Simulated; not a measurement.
# PbRb2Cl6, r2SCAN: a self-consistent calculation at fixed positions

Program: an electronic-structure code (development build), plane waves with its own PAW datasets. The cell is strained, with displaced atoms. It was generated, and needn't be a real material. It carries a charge of +2 e.

## Input

Lengths are in Å, energies in eV and positions fractional. Keys for the starting density, mixing and convergence are left out.

```yaml
crystal:
  lattice:
    - [0.000615, 5.254733, 5.267541]
    - [5.253783, 0.002027, 5.266129]
    - [5.256857, 5.256395, -0.001047]
  atoms:
    - { symbol: Pb, position: [0.99401, 0.999986, 0.99928] }
    - { symbol: Rb, position: [0.248592, 0.257005, 0.237637] }
    - { symbol: Rb, position: [0.749952, 0.74393, 0.757001] }
    - { symbol: Cl, position: [0.767076, 0.244301, 0.242903] }
    - { symbol: Cl, position: [0.24216, 0.742462, 0.253962] }
    - { symbol: Cl, position: [0.248367, 0.766033, 0.743628] }
    - { symbol: Cl, position: [0.768975, 0.248763, 0.746564] }
    - { symbol: Cl, position: [0.236035, 0.249321, 0.752181] }
    - { symbol: Cl, position: [0.745858, 0.754168, 0.242484] }
kpoints:
  mp_grid: { grid: [3, 3, 3], shift: [0.5, 0.5, 0.0] }
magnetization:
  spin_polarized: false
scf:
  occupations: { method: gaussian, width: 0.0569 }
  lower_state_search: "off"
hamiltonian:
  pseudopotentials: { kind: paw }
  xc: r2scan
total_charge: 2
basis:
  ecutwfc: 500
```

## Result

- Free energy: -24993.1163 eV per cell, -2777.0129 eV per atom (its zero depends on the PAW datasets)
- Energy extrapolated to zero smearing: -24993.0981 eV per cell
- Valence electrons: 72
- k-points at the start of the run: 14
- Spin: not polarised

Electrons near each atom are the smooth valence density's integral over a sphere (radii in Å: Pb 1.40, Rb 1.40, Cl 1.28). The spheres may overlap, only waves up to 11 Å⁻¹ are summed, and the values aren't ionic charges.

| Atom | Electrons |
|---|---|
| Pb 1 | 11.81 |
| Rb 2 | 7.40 |
| Rb 3 | 7.40 |
| Cl 4 | 6.00 |
| Cl 5 | 5.97 |
| Cl 6 | 6.00 |
| Cl 7 | 6.03 |
| Cl 8 | 5.99 |
| Cl 9 | 6.00 |

Long-wave Fourier components of the smooth valence density, as the integral over the cell of the density times exp(-iG·r), in electrons:

| h k l | d, Å | Re | Im |
|---|---|---|---|
| 0 0 1 | 6.075 | 12.4 | 0.08 |
| 1 1 1 | 6.073 | 12.4 | 0.48 |
| 1 0 0 | 6.072 | 13.5 | 0.39 |
| 0 1 0 | 6.070 | 11.6 | -0.04 |
| 1 1 0 | 5.267 | 8.54 | -1.11 |
| 0 1 1 | 5.255 | 8.63 | 0.11 |
| 1 0 1 | 5.255 | 8.61 | 1.33 |
| 1 0 -1 | 3.721 | 10.5 | 0.33 |
| 2 1 1 | 3.720 | 10.6 | -0.47 |
| 0 1 -1 | 3.720 | 10.4 | -0.91 |
| 1 2 1 | 3.719 | 10.5 | 0.87 |
| 1 1 2 | 3.717 | 10.4 | 1.55 |
| 1 -1 0 | 3.714 | 10.6 | 1.70 |
| 1 1 -1 | 3.175 | 5.35 | 0.23 |

This state isn't known to be the ground state.
